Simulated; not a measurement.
# Se2Re2N8, a composed functional: a self-consistent calculation at fixed positions

Program: an electronic-structure code (development build), plane waves with its own PAW datasets. The cell is a known structure type with other elements put in, at an estimated volume. It was generated, and needn't be a real material.

## Input

Lengths are in Å, energies in eV and positions fractional. Keys for the starting density, mixing and convergence are left out.

```yaml
crystal:
  lattice:
    - [0.0, 5.50203327, 0.0]
    - [5.50203327, 0.0, 0.0]
    - [2.75101663, 2.75101663, -6.12826122]
  atoms:
    - { symbol: Se, position: [0.115, 0.365, 0.27] }
    - { symbol: Se, position: [0.865, 0.615, 0.77] }
    - { symbol: Re, position: [0.375, 0.125, 0.75] }
    - { symbol: Re, position: [0.625, 0.875, 0.25] }
    - { symbol: "N", position: [0.4182, 0.2687, 0.906] }
    - { symbol: "N", position: [0.7687, 0.6758, 0.406] }
    - { symbol: "N", position: [0.1758, 0.8253, 0.906] }
    - { symbol: "N", position: [0.3253, 0.9182, 0.406] }
    - { symbol: "N", position: [0.5818, 0.7313, 0.094] }
    - { symbol: "N", position: [0.2313, 0.3242, 0.594] }
    - { symbol: "N", position: [0.8242, 0.1747, 0.094] }
    - { symbol: "N", position: [0.6747, 0.0818, 0.594] }
kpoints:
  mp_grid: { grid: [4, 4, 3], shift: [0.5, 0.5, 0.5] }
magnetization:
  spin_polarized: false
scf:
  occupations: { method: fermi_dirac }
  lower_state_search: "off"
hamiltonian:
  pseudopotentials: { kind: paw }
  xc: { exchange: r2scan, correlation: pbe }
basis:
  ecutwfc: 500
```

## Result

- Free energy: -35766.8239 eV per cell, -2980.5687 eV per atom (its zero depends on the PAW datasets)
- Energy extrapolated to zero smearing: -35766.6631 eV per cell
- Valence electrons: 102
- k-points at the start of the run: 24
- Spin: not polarised

Electrons near each atom are the smooth valence density's integral over a sphere (radii in Å: Se 1.40, Re 1.40, N 1.02). The spheres may overlap, only waves up to 11 Å⁻¹ are summed, and the values aren't ionic charges.

| Atom | Electrons |
|---|---|
| Se 1 | 14.20 |
| Se 2 | 14.20 |
| Re 3 | 16.28 |
| Re 4 | 16.28 |
| N 5 | 4.94 |
| N 6 | 4.94 |
| N 7 | 4.94 |
| N 8 | 4.94 |
| N 9 | 4.95 |
| N 10 | 4.95 |
| N 11 | 4.95 |
| N 12 | 4.95 |

Long-wave Fourier components of the smooth valence density, as its integral over the cell times exp(-iG·r), in electrons:

| h k l | d, Å | Re | Im |
|---|---|---|---|
| 0 1 0 | 5.019 | 4.06 | -1.18 |
| 0 1 1 | 5.019 | 4.07 | 1.18 |
| 1 0 0 | 5.019 | -4.06 | 1.17 |
| 1 0 1 | 5.019 | 4.06 | 1.18 |
| 1 1 2 | 3.284 | 41.9 | -2.79 |
| 1 -1 1 | 3.284 | 41.9 | -2.79 |
| 1 -1 -1 | 3.284 | -41.9 | -2.79 |
| 1 1 0 | 3.284 | -41.9 | -2.79 |
| 0 1 2 | 3.280 | -3.36 | -2.96 |
| 1 0 2 | 3.280 | 3.36 | 2.96 |
| 0 1 -1 | 3.280 | -3.36 | 2.96 |
| 1 0 -1 | 3.280 | -3.36 | 2.96 |
| 0 0 2 | 3.064 | -27.1 | 5.33 |
| 0 2 1 | 2.751 | 23.8 | 0.00 |

This state isn't known to be the ground state.
